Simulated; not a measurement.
# Pb2Br2O2H2, a composed functional: a self-consistent calculation at fixed positions

Program: an electronic-structure code (development build), plane waves with its own PAW datasets. The cell is a known structure type with other elements put in, at an estimated volume. It was generated, and needn't be a real material.

## Input

Lengths are in Å, energies in eV and positions fractional. Keys for the starting density, mixing and convergence are left out.

```yaml
crystal:
  lattice:
    - [0.0, 4.141241, 0.0]
    - [5.6159, -2.070621, 0.0]
    - [-2.193452, 2.070621, -6.647943]
  atoms:
    - { symbol: Pb, position: [0.1719, 0.103, 0.7592] }
    - { symbol: Pb, position: [0.8281, 0.897, 0.2408] }
    - { symbol: Br, position: [0.4332, 0.6754, 0.809] }
    - { symbol: Br, position: [0.5668, 0.3246, 0.191] }
    - { symbol: O, position: [0.198, 0.805, 0.409] }
    - { symbol: O, position: [0.802, 0.195, 0.591] }
    - { symbol: H, position: [0.108, 0.626, 0.41] }
    - { symbol: H, position: [0.892, 0.374, 0.59] }
kpoints:
  mp_grid: { grid: [5, 4, 3], shift: [0.5, 0.0, 0.5] }
magnetization:
  spin_polarized: false
scf:
  occupations: { method: gaussian, width: 0.0599 }
  lower_state_search: "off"
hamiltonian:
  pseudopotentials: { kind: paw }
  xc: { exchange: { b88: 0.12, rpbe: 0.88 }, correlation: pbe }
basis:
  ecutwfc: 420
```

## Result

- Free energy: -30603.8961 eV per cell, -3825.4870 eV per atom (its zero depends on the PAW datasets)
- Energy extrapolated to zero smearing: -30603.8961 eV per cell
- Valence electrons: 56
- k-points at the start of the run: 31
- Spin: not polarised

Electrons near each atom are the smooth valence density's integral over a sphere (radii in Å: Pb 1.40, Br 1.40, O 0.95, H 0.66). The spheres may overlap, only waves up to 11 Å⁻¹ are summed, and the values aren't ionic charges.

| Atom | Electrons |
|---|---|
| Pb 1 | 11.77 |
| Pb 2 | 11.77 |
| Br 3 | 6.08 |
| Br 4 | 6.08 |
| O 5 | 5.76 |
| O 6 | 5.76 |
| H 7 | 0.96 |
| H 8 | 0.96 |

Long-wave Fourier components of the smooth valence density, as the integral over the cell of the density times exp(-iG·r), in electrons:

| h k l | d, Å | Re | Im |
|---|---|---|---|
| 0 0 1 | 6.648 | -5.34 | 0.00 |
| 0 1 0 | 5.333 | 15.4 | 0.00 |
| 0 1 -1 | 4.993 | -13.4 | 0.00 |
| 1 -1 1 | 3.825 | 5.31 | 0.00 |
| 1 0 0 | 3.825 | 5.31 | 0.00 |
| 0 1 1 | 3.640 | 7.13 | 0.00 |
| 1 0 1 | 3.600 | 7.28 | 0.00 |
| 1 -1 0 | 3.600 | 7.28 | 0.00 |
| 0 1 -2 | 3.328 | 2.27 | 0.00 |
| 0 0 2 | 3.324 | -16.9 | 0.00 |
| 1 0 -1 | 3.090 | -15.4 | 0.00 |
| 1 -1 2 | 3.090 | -15.4 | 0.00 |
| 0 2 -1 | 2.796 | -14.7 | 0.00 |
| 1 1 0 | 2.775 | 10.3 | 0.00 |

This state isn't known to be the ground state.
